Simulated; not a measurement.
# Mn2P2Rb2, HSE06: a self-consistent calculation at fixed positions

Program: an electronic-structure code (development build), plane waves with its own PAW datasets. The cell is strained, with displaced atoms. It was generated, and needn't be a real material. It carries a charge of +1 e.

## Input

Lengths are in Å, energies in eV and positions fractional. Keys for the starting density, mixing and convergence are left out.

```yaml
crystal:
  lattice:
    - [4.200905, -0.042037, -0.048735]
    - [-0.042037, 4.277956, 0.169113]
    - [-0.090879, 0.315352, 7.980222]
  atoms:
    - { symbol: Mn, position: [0.000146, 0.017101, 0.995672], spin: 4.5 }
    - { symbol: Mn, position: [0.482319, 0.489216, 0.002761], spin: 4.5 }
    - { symbol: P, position: [0.996667, 0.481469, 0.168812] }
    - { symbol: P, position: [0.489484, 0.998279, 0.814791] }
    - { symbol: Rb, position: [0.002379, 0.481228, 0.63216] }
    - { symbol: Rb, position: [0.490605, 0.969931, 0.356648] }
kpoints:
  mp_grid: { grid: [3, 3, 1], shift: [0, 0, 0] }
magnetization:
  spin_polarized: true
scf:
  occupations: { method: methfessel_paxton, width: 0.0524 }
hamiltonian:
  pseudopotentials: { kind: paw }
  xc: hse06
total_charge: 1
basis:
  ecutwfc: 420
```

## Result

The hybrid ran on the mesh above. Its free energy and density were then corrected to a 4×4×3 mesh, by adding the change that a PBE run showed between the two meshes.

- Free energy: -15859.0051 eV per cell, -2643.1675 eV per atom (its zero depends on the PAW datasets)
- Valence electrons: 57
- k-points at the start of the run: 5
- Spin: collinear
- Total spin moment of the cell: about 7.9 μB

Electrons near each atom are the smooth valence density's integral over a sphere (radii in Å: Mn 1.40, P 1.39, Rb 1.40). The spheres may overlap, only waves up to 11 Å⁻¹ are summed, and the values aren't ionic charges. The spin moments are the program's own, from other spheres that don't overlap.

| Atom | Electrons | Spin moment, μB |
|---|---|---|
| Mn 1 | 14.04 | 4.26 |
| Mn 2 | 14.06 | 4.21 |
| P 3 | 4.51 | -0.15 |
| P 4 | 4.42 | -0.19 |
| Rb 5 | 7.47 | 0.01 |
| Rb 6 | 7.47 | 0.02 |

Long-wave Fourier components of the smooth valence density, as the integral over the cell of the density times exp(-iG·r), in electrons:

| h k l | d, Å | Re | Im |
|---|---|---|---|
| 0 0 1 | 7.960 | 21.9 | -0.01 |
| 0 1 0 | 4.267 | -0.09 | -2.06 |
| 1 0 0 | 4.199 | 0.10 | -1.94 |
| 0 0 2 | 3.980 | 18.3 | -0.28 |
| 0 1 1 | 3.890 | 1.01 | -5.04 |
| 1 0 -1 | 3.748 | 0.03 | -4.83 |
| 1 0 1 | 3.681 | 0.03 | 2.64 |
| 0 1 -1 | 3.644 | -0.90 | 0.26 |
| 0 1 2 | 3.032 | -2.36 | 10.1 |
| 1 -1 0 | 3.021 | 8.55 | 2.73 |
| 1 1 0 | 2.966 | 8.60 | -1.10 |
| 1 0 -2 | 2.921 | 0.64 | 8.60 |
| 1 -1 -1 | 2.894 | 23.6 | 0.67 |
| 1 0 2 | 2.858 | 1.07 | -10.3 |

This state isn't known to be the ground state. The atoms' spin moments are those before the correction to the finer mesh.
